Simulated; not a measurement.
# Ge2O4, PBE with spin-orbit coupling: a self-consistent calculation at fixed positions

Program: an electronic-structure code (development build), plane waves with its own PAW datasets. The cell matches entry 2104022 of the Crystallography Open Database, at 1.036 times its volume per atom.

## Input

Lengths are in Å, energies in eV and positions fractional. Keys for the starting density, mixing and convergence are left out.

```yaml
crystal:
  lattice:
    - [4.29973395, 0.0, 0.0]
    - [0.0, 4.25167697, 0.0]
    - [0.0, 0.0, 2.83677828]
  atoms:
    - { symbol: Ge, position: [0.0, 0.0, 0.0] }
    - { symbol: Ge, position: [0.5, 0.5, 0.5] }
    - { symbol: O, position: [0.304, 0.292, 0.0] }
    - { symbol: O, position: [0.696, 0.708, 0.0] }
    - { symbol: O, position: [0.804, 0.208, 0.5] }
    - { symbol: O, position: [0.196, 0.792, 0.5] }
kpoints:
  mp_grid: { grid: [4, 4, 6], shift: [0.0, 0.5, 0.0] }
magnetization:
  noncollinear: true
  spin_orbit: true
scf:
  occupations: { method: fermi_dirac }
hamiltonian:
  pseudopotentials: { kind: paw_fr }
  xc: pbe
basis:
  ecutwfc: 420
```

## Result

- Free energy: -10858.8548 eV per cell, -1809.8091 eV per atom (its zero depends on the PAW datasets)
- Energy extrapolated to zero smearing: -10858.8548 eV per cell
- Valence electrons: 52
- k-points at the start of the run: 24
- Spin: spinor wavefunctions, with every site's spin moment under 0.01 μB

Electrons near each atom are the smooth valence density's integral over a sphere (radii in Å: Ge 1.40, O 0.95). The spheres may overlap, only waves up to 11 Å⁻¹ are summed, and the values aren't ionic charges.

| Atom | Electrons |
|---|---|
| Ge 1 | 14.98 |
| Ge 2 | 14.98 |
| O 3 | 5.92 |
| O 4 | 5.92 |
| O 5 | 5.92 |
| O 6 | 5.92 |

Long-wave Fourier components of the smooth valence density, as its integral over the cell times exp(-iG·r), in electrons:

| h k l | d, Å | Re | Im |
|---|---|---|---|
| 1 1 0 | 3.023 | 20.5 | 0.00 |
| 1 -1 0 | 3.023 | 20.5 | 0.00 |
| 1 0 1 | 2.368 | 11.5 | 0.00 |
| 1 0 -1 | 2.368 | 11.5 | 0.00 |
| 0 1 1 | 2.360 | 12.6 | 0.00 |
| 0 1 -1 | 2.360 | 12.6 | 0.00 |
| 2 0 0 | 2.150 | 5.10 | 0.00 |
| 0 2 0 | 2.126 | 3.99 | 0.00 |
| 1 1 1 | 2.069 | -11.8 | 0.00 |
| 1 1 -1 | 2.069 | -11.8 | 0.00 |
| 1 -1 1 | 2.069 | 11.8 | 0.00 |
| 1 -1 -1 | 2.069 | 11.8 | 0.00 |
| 2 1 0 | 1.919 | 7.05 | 0.00 |
| 2 -1 0 | 1.919 | -7.05 | 0.00 |

This state isn't known to be the ground state.
